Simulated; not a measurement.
# S4Ga2Ag2, r2SCAN: a self-consistent calculation at fixed positions

Program: an electronic-structure code (development build), plane waves with its own PAW datasets. The cell is a slab in vacuum. It was generated, and needn't be a real material.

## Input

Lengths are in Å, energies in eV and positions fractional. Keys for the starting density, mixing and convergence are left out.

```yaml
crystal:
  lattice:
    - [9.672084, 0.0, 0.0]
    - [1.269881, -5.28131, 0.0]
    - [0.0, 0.0, 19.31046183]
  atoms:
    - { symbol: S, position: [0.731627, 0.561949, 0.49861942] }
    - { symbol: S, position: [0.333476, 0.836672, 0.52793134] }
    - { symbol: Ga, position: [0.156348, 0.157922, 0.5598241] }
    - { symbol: Ga, position: [0.278887, 0.608111, 0.45491385] }
    - { symbol: S, position: [0.465133, 0.25743, 0.4401759] }
    - { symbol: S, position: [0.117088, 0.432419, 0.46424811] }
    - { symbol: Ag, position: [0.912184, 0.800058, 0.48621873] }
    - { symbol: Ag, position: [0.550066, 0.939197, 0.528128] }
kpoints:
  mp_grid: { grid: [2, 4, 1], shift: [0.5, 0.5, 0.0] }
magnetization:
  spin_polarized: false
scf:
  occupations: { method: gaussian, width: 0.1472 }
  lower_state_search: "off"
hamiltonian:
  pseudopotentials: { kind: paw }
  xc: r2scan
efield:
  axis: 3
  dipole_correction: true
basis:
  ecutwfc: 500
```

## Result

- Free energy: -26407.8282 eV per cell, -3300.9785 eV per atom (its zero depends on the PAW datasets)
- Energy extrapolated to zero smearing: -26407.7793 eV per cell
- Valence electrons: 88
- k-points at the start of the run: 4
- Spin: not polarised

Electrons near each atom are the smooth valence density's integral over a sphere (radii in Å: S 1.32, Ga 1.40, Ag 1.40). The spheres may overlap, only waves up to 11 Å⁻¹ are summed, and the values aren't ionic charges.

| Atom | Electrons |
|---|---|
| S 1 | 5.13 |
| S 2 | 5.68 |
| Ga 3 | 11.94 |
| Ga 4 | 12.68 |
| S 5 | 5.18 |
| S 6 | 5.53 |
| Ag 7 | 17.92 |
| Ag 8 | 18.14 |

Long-wave Fourier components of the smooth valence density, as its integral over the cell times exp(-iG·r), in electrons:

| h k l | d, Å | Re | Im |
|---|---|---|---|
| 0 0 1 | 19.311 | -84.3 | 0.28 |
| 0 0 2 | 9.655 | 74.1 | -0.55 |
| 1 0 0 | 9.404 | -1.99 | -11.3 |
| 1 0 1 | 8.455 | 1.65 | 9.40 |
| 1 0 -1 | 8.455 | 1.92 | 10.4 |
| 1 0 2 | 6.737 | -0.84 | -4.41 |
| 1 0 -2 | 6.737 | -1.65 | -7.43 |
| 0 0 3 | 6.437 | -59.6 | 0.79 |
| 1 0 3 | 5.312 | -0.39 | -3.00 |
| 1 0 -3 | 5.312 | 1.40 | 3.72 |
| 0 1 0 | 5.281 | 11.0 | 18.4 |
| 1 1 0 | 5.147 | -20.3 | 9.03 |
| 0 1 1 | 5.094 | -8.00 | -10.5 |
| 0 1 -1 | 5.094 | -13.5 | -27.0 |

This state isn't known to be the ground state.
